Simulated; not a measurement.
# S6PdTa2, a composed functional: a self-consistent calculation at fixed positions

Program: an electronic-structure code (development build), plane waves with its own PAW datasets. The cell is a slab in vacuum. It was generated, and needn't be a real material.

## Input

Lengths are in Å, energies in eV and positions fractional. Keys for the starting density, mixing and convergence are left out.

```yaml
crystal:
  lattice:
    - [3.409648, 0.0, 0.0]
    - [1.671984, -9.44443, 0.0]
    - [0.0, 0.0, 17.928]
  atoms:
    - { symbol: S, position: [0.741704, 0.682922, 0.238503] }
    - { symbol: S, position: [0.973599, 0.217537, 0.056326] }
    - { symbol: Pd, position: [0.517425, 0.898063, 0.31736] }
    - { symbol: S, position: [0.483633, 0.032259, 0.225216] }
    - { symbol: S, position: [0.154214, 0.866823, 0.100897] }
    - { symbol: Ta, position: [0.962471, 0.16954, 0.308925] }
    - { symbol: Ta, position: [0.598697, 0.712192, 0.021171] }
    - { symbol: S, position: [0.222749, 0.517234, 0.071306] }
    - { symbol: S, position: [0.297851, 0.349567, 0.248411] }
kpoints:
  mp_grid: { grid: [5, 2, 1], shift: [0.5, 0.5, 0.0] }
magnetization:
  spin_polarized: false
scf:
  occupations: { method: fermi_dirac }
  lower_state_search: "off"
hamiltonian:
  pseudopotentials: { kind: paw }
  xc: { exchange: { rpw86: 0.13, pbe: 0.87 }, correlation: lyp }
basis:
  ecutwfc: 420
```

## Result

- Free energy: -32259.5062 eV per cell, -3584.3896 eV per atom (its zero depends on the PAW datasets)
- Energy extrapolated to zero smearing: -32259.3126 eV per cell
- Valence electrons: 80
- k-points at the start of the run: 5
- Spin: not polarised

Electrons near each atom are the smooth valence density's integral over a sphere (radii in Å: S 1.32, Pd 1.40, Ta 1.40). The spheres may overlap, only waves up to 11 Å⁻¹ are summed, and the values aren't ionic charges.

| Atom | Electrons |
|---|---|
| S 1 | 4.89 |
| S 2 | 4.75 |
| Pd 3 | 17.34 |
| S 4 | 5.50 |
| S 5 | 5.13 |
| Ta 6 | 10.86 |
| Ta 7 | 10.81 |
| S 8 | 5.06 |
| S 9 | 5.11 |

Long-wave Fourier components of the smooth valence density, as its integral over the cell times exp(-iG·r), in electrons:

| h k l | d, Å | Re | Im |
|---|---|---|---|
| 0 0 1 | 17.928 | 17.7 | -55.3 |
| 0 1 0 | 9.444 | 15.9 | 10.0 |
| 0 0 2 | 8.964 | -15.5 | 1.88 |
| 0 1 1 | 8.356 | -8.96 | -7.73 |
| 0 1 -1 | 8.356 | -12.1 | 26.6 |
| 0 1 2 | 6.502 | -12.9 | 21.7 |
| 0 1 -2 | 6.502 | -19.0 | -3.95 |
| 0 0 3 | 5.976 | 32.9 | 5.72 |
| 0 1 3 | 5.050 | 16.0 | 13.1 |
| 0 1 -3 | 5.050 | 5.44 | -0.60 |
| 0 2 0 | 4.722 | -9.39 | 2.64 |
| 0 2 1 | 4.566 | -2.52 | -4.69 |
| 0 2 -1 | 4.566 | -13.7 | -8.47 |
| 0 0 4 | 4.482 | 14.8 | -35.2 |

This state isn't known to be the ground state.
